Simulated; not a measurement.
# Ga4P4, r2SCAN: a self-consistent calculation at fixed positions

Program: an electronic-structure code (development build), plane waves with its own PAW datasets. The cell is a known structure type with other elements put in, at an estimated volume, with no exact symmetry. It was generated, and needn't be a real material.

## Input

Lengths are in Å, energies in eV and positions fractional. Keys for the starting density, mixing and convergence are left out.

```yaml
crystal:
  lattice:
    - [-5.34709548, -0.0059428, 0.01004794]
    - [-0.01004794, 0.02037545, 5.42076112]
    - [2.67446657, 5.3567544, 2.72573204]
  atoms:
    - { symbol: Ga, position: [0.000131, 0.988086, 0.014395] }
    - { symbol: Ga, position: [0.512592, 0.494047, 0.99675] }
    - { symbol: Ga, position: [0.795212, 0.722533, 0.544296] }
    - { symbol: Ga, position: [0.270809, 0.249354, 0.475273] }
    - { symbol: P, position: [0.864739, 0.058896, 0.287412] }
    - { symbol: P, position: [0.371201, 0.732474, 0.232769] }
    - { symbol: P, position: [0.609837, 0.870561, 0.743265] }
    - { symbol: P, position: [0.14723, 0.40364, 0.751032] }
kpoints:
  mp_grid: { grid: [4, 4, 4], shift: [0.5, 0.5, 0.0] }
magnetization:
  spin_polarized: false
scf:
  occupations: { method: fermi_dirac }
  lower_state_search: "off"
hamiltonian:
  pseudopotentials: { kind: paw }
  xc: r2scan
basis:
  ecutwfc: 500
```

## Result

- Free energy: -18197.9276 eV per cell, -2274.7409 eV per atom (its zero depends on the PAW datasets)
- Energy extrapolated to zero smearing: -18197.9266 eV per cell
- Valence electrons: 72
- k-points at the start of the run: 32
- Spin: not polarised

Electrons near each atom are the smooth valence density's integral over a sphere (radii in Å: Ga 1.40, P 1.39). The spheres may overlap, only waves up to 11 Å⁻¹ are summed, and the values aren't ionic charges.

| Atom | Electrons |
|---|---|
| Ga 1 | 12.59 |
| Ga 2 | 12.32 |
| Ga 3 | 12.93 |
| Ga 4 | 12.10 |
| P 5 | 4.87 |
| P 6 | 4.88 |
| P 7 | 4.84 |
| P 8 | 4.94 |

Long-wave Fourier components of the smooth valence density, as its integral over the cell times exp(-iG·r), in electrons:

| h k l | d, Å | Re | Im |
|---|---|---|---|
| 0 0 1 | 5.343 | -0.05 | 0.67 |
| 0 1 1 | 4.849 | -2.13 | -3.54 |
| 0 1 0 | 4.820 | 0.47 | 2.98 |
| 1 0 -1 | 4.786 | 1.79 | 1.03 |
| 1 0 0 | 4.778 | 1.05 | 0.03 |
| 1 1 0 | 3.814 | -0.57 | 2.88 |
| 1 -1 -1 | 3.800 | 0.96 | 2.45 |
| 1 1 1 | 3.110 | 35.4 | -11.1 |
| 1 -1 -2 | 3.107 | 37.1 | -11.1 |
| 1 1 -1 | 3.099 | 36.8 | 6.70 |
| 1 -1 0 | 3.087 | 34.9 | 0.25 |
| 0 1 2 | 2.987 | 5.96 | -2.62 |
| 1 0 -2 | 2.968 | -5.19 | 2.68 |
| 0 1 -1 | 2.967 | 3.87 | 4.04 |

This state isn't known to be the ground state.
